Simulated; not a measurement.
# Ir2PO7, r2SCAN: a self-consistent calculation at fixed positions

Program: an electronic-structure code (development build), plane waves with its own PAW datasets. The cell is a crystal's, with a point defect. It was generated, and needn't be a real material.

## Input

Lengths are in Å, energies in eV and positions fractional. Keys for the starting density, mixing and convergence are left out.

```yaml
crystal:
  lattice:
    - [-4.606599, -0.01207, -0.083297]
    - [-0.688598, -4.286168, 3.348694]
    - [-0.66585, 4.174019, 3.206223]
  atoms:
    - { symbol: Ir, position: [0.532829, 0.31101, 0.684387] }
    - { symbol: Ir, position: [0.500475, 0.692147, 0.320247] }
    - { symbol: P, position: [0.104319, 0.190529, 0.203152] }
    - { symbol: O, position: [0.797595, 0.375029, 0.383151] }
    - { symbol: O, position: [0.191243, 0.626186, 0.653793] }
    - { symbol: O, position: [0.274276, 0.084405, 0.392369] }
    - { symbol: O, position: [0.733117, 0.611529, 0.902746] }
    - { symbol: O, position: [0.74026, 0.922176, 0.634656] }
    - { symbol: O, position: [0.271348, 0.362213, 0.048188] }
    - { symbol: O, position: [0.992586, 0.990836, 0.989369] }
kpoints:
  mp_grid: { grid: [4, 4, 4], shift: [0.5, 0.5, 0.5] }
magnetization:
  spin_polarized: false
scf:
  occupations: { method: fermi_dirac }
  lower_state_search: "off"
hamiltonian:
  pseudopotentials: { kind: paw }
  xc: r2scan
total_charge: 2
basis:
  ecutwfc: 500
```

## Result

- Free energy: -28635.6066 eV per cell, -2863.5607 eV per atom (its zero depends on the PAW datasets)
- Energy extrapolated to zero smearing: -28635.4802 eV per cell
- Valence electrons: 79
- k-points at the start of the run: 32
- Spin: not polarised

Electrons near each atom are the smooth valence density's integral over a sphere (radii in Å: Ir 1.40, P 1.39, O 0.95). The spheres may overlap, only waves up to 11 Å⁻¹ are summed, and the values aren't ionic charges.

| Atom | Electrons |
|---|---|
| Ir 1 | 15.36 |
| Ir 2 | 15.05 |
| P 3 | 8.54 |
| O 4 | 5.70 |
| O 5 | 5.20 |
| O 6 | 5.83 |
| O 7 | 5.22 |
| O 8 | 5.20 |
| O 9 | 5.74 |
| O 10 | 5.61 |

Long-wave Fourier components of the smooth valence density, as its integral over the cell times exp(-iG·r), in electrons:

| h k l | d, Å | Re | Im |
|---|---|---|---|
| 0 1 0 | 5.277 | -9.13 | -3.40 |
| 0 0 1 | 5.109 | -10.1 | 0.43 |
| 1 0 0 | 4.528 | -16.8 | 1.31 |
| 0 1 -1 | 4.228 | -5.71 | 1.22 |
| 1 1 0 | 3.718 | 7.41 | -2.75 |
| 1 0 1 | 3.661 | 5.06 | -2.69 |
| 0 1 1 | 3.288 | 6.32 | -2.12 |
| 1 -1 0 | 3.211 | 14.0 | -0.86 |
| 1 0 -1 | 3.170 | 17.6 | -1.65 |
| 1 -1 1 | 3.092 | 23.5 | -1.09 |
| 1 1 -1 | 3.088 | 21.9 | -0.36 |
| 1 1 1 | 2.930 | -26.8 | 3.90 |
| 0 2 0 | 2.639 | -5.08 | -0.17 |
| 0 2 -1 | 2.623 | 12.4 | -1.26 |

This state isn't known to be the ground state.
